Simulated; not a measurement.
# O9Nb2Na2Zn3, BLYP: a self-consistent calculation at fixed positions

Program: an electronic-structure code (development build), plane waves with its own PAW datasets. The cell is a known structure type with other elements put in, then strained and with its atoms displaced. It was generated, and needn't be a real material.

## Input

Lengths are in Å, energies in eV and positions fractional. Keys for the starting density, mixing and convergence are left out.

```yaml
crystal:
  lattice:
    - [2.723648, 4.690097, 0.000211]
    - [-2.696788, 4.674589, 0.000654]
    - [-2.706352, 1.553711, 7.442735]
  atoms:
    - { symbol: O, position: [0.167992, 0.056406, 0.303808] }
    - { symbol: O, position: [0.772669, 0.862305, 0.305956] }
    - { symbol: O, position: [0.359093, 0.473137, 0.308055] }
    - { symbol: O, position: [0.22951, 0.93146, 0.695173] }
    - { symbol: O, position: [0.623381, 0.172925, 0.685844] }
    - { symbol: O, position: [0.847764, 0.520108, 0.699091] }
    - { symbol: O, position: [0.265384, 0.744621, 0.997272] }
    - { symbol: O, position: [0.004337, 0.261143, 0.994642] }
    - { symbol: O, position: [0.760445, 0.99635, 0.995142] }
    - { symbol: Nb, position: [0.06159, 0.86931, 0.192738] }
    - { symbol: Nb, position: [0.93254, 0.141594, 0.796255] }
    - { symbol: Na, position: [0.218545, 0.588596, 0.606641] }
    - { symbol: Na, position: [0.80316, 0.411386, 0.395908] }
    - { symbol: Zn, position: [0.364936, 0.268632, 0.110494] }
    - { symbol: Zn, position: [0.636346, 0.723685, 0.904855] }
    - { symbol: Zn, position: [0.496808, 0.007004, 0.506857] }
kpoints:
  mp_grid: { grid: [4, 4, 3], shift: [0.0, 0.0, 0.0] }
magnetization:
  spin_polarized: false
scf:
  occupations: { method: gaussian, width: 0.0519 }
  lower_state_search: "off"
hamiltonian:
  pseudopotentials: { kind: paw }
  xc: blyp
basis:
  ecutwfc: 420
```

## Result

- Free energy: -27225.0854 eV per cell, -1701.5678 eV per atom (its zero depends on the PAW datasets)
- Energy extrapolated to zero smearing: -27225.0854 eV per cell
- Valence electrons: 134
- k-points at the start of the run: 26
- Spin: not polarised

Electrons near each atom are the smooth valence density's integral over a sphere (radii in Å: O 0.95, Nb 1.40, Na 1.40, Zn 1.40). The spheres may overlap, only waves up to 11 Å⁻¹ are summed, and the values aren't ionic charges.

| Atom | Electrons |
|---|---|
| O 1 | 5.79 |
| O 2 | 5.79 |
| O 3 | 5.81 |
| O 4 | 5.79 |
| O 5 | 5.82 |
| O 6 | 5.87 |
| O 7 | 5.79 |
| O 8 | 5.80 |
| O 9 | 5.83 |
| Nb 10 | 13.01 |
| Nb 11 | 13.26 |
| Na 12 | 8.57 |
| Na 13 | 8.46 |
| Zn 14 | 11.13 |
| Zn 15 | 11.14 |
| Zn 16 | 11.11 |

Long-wave Fourier components of the smooth valence density, as its integral over the cell times exp(-iG·r), in electrons:

| h k l | d, Å | Re | Im |
|---|---|---|---|
| 0 0 1 | 7.442 | 5.90 | 0.41 |
| 1 0 0 | 4.602 | 3.32 | -0.98 |
| 1 1 0 | 4.582 | 4.11 | -0.87 |
| 0 1 1 | 4.580 | 4.39 | 0.63 |
| 1 0 -1 | 4.334 | 19.8 | 0.90 |
| 1 1 1 | 4.318 | 19.8 | 0.52 |
| 0 1 0 | 4.315 | 16.0 | -1.29 |
| 0 0 2 | 3.721 | -3.07 | -1.49 |
| 1 0 1 | 3.596 | -4.90 | 0.44 |
| 1 1 -1 | 3.587 | -7.21 | -2.79 |
| 0 1 2 | 3.587 | -6.99 | 0.61 |
| 1 0 -2 | 3.238 | 7.96 | -0.60 |
| 1 1 2 | 3.232 | 8.79 | -1.45 |
| 0 1 -1 | 3.230 | 5.99 | 2.70 |

This state isn't known to be the ground state.
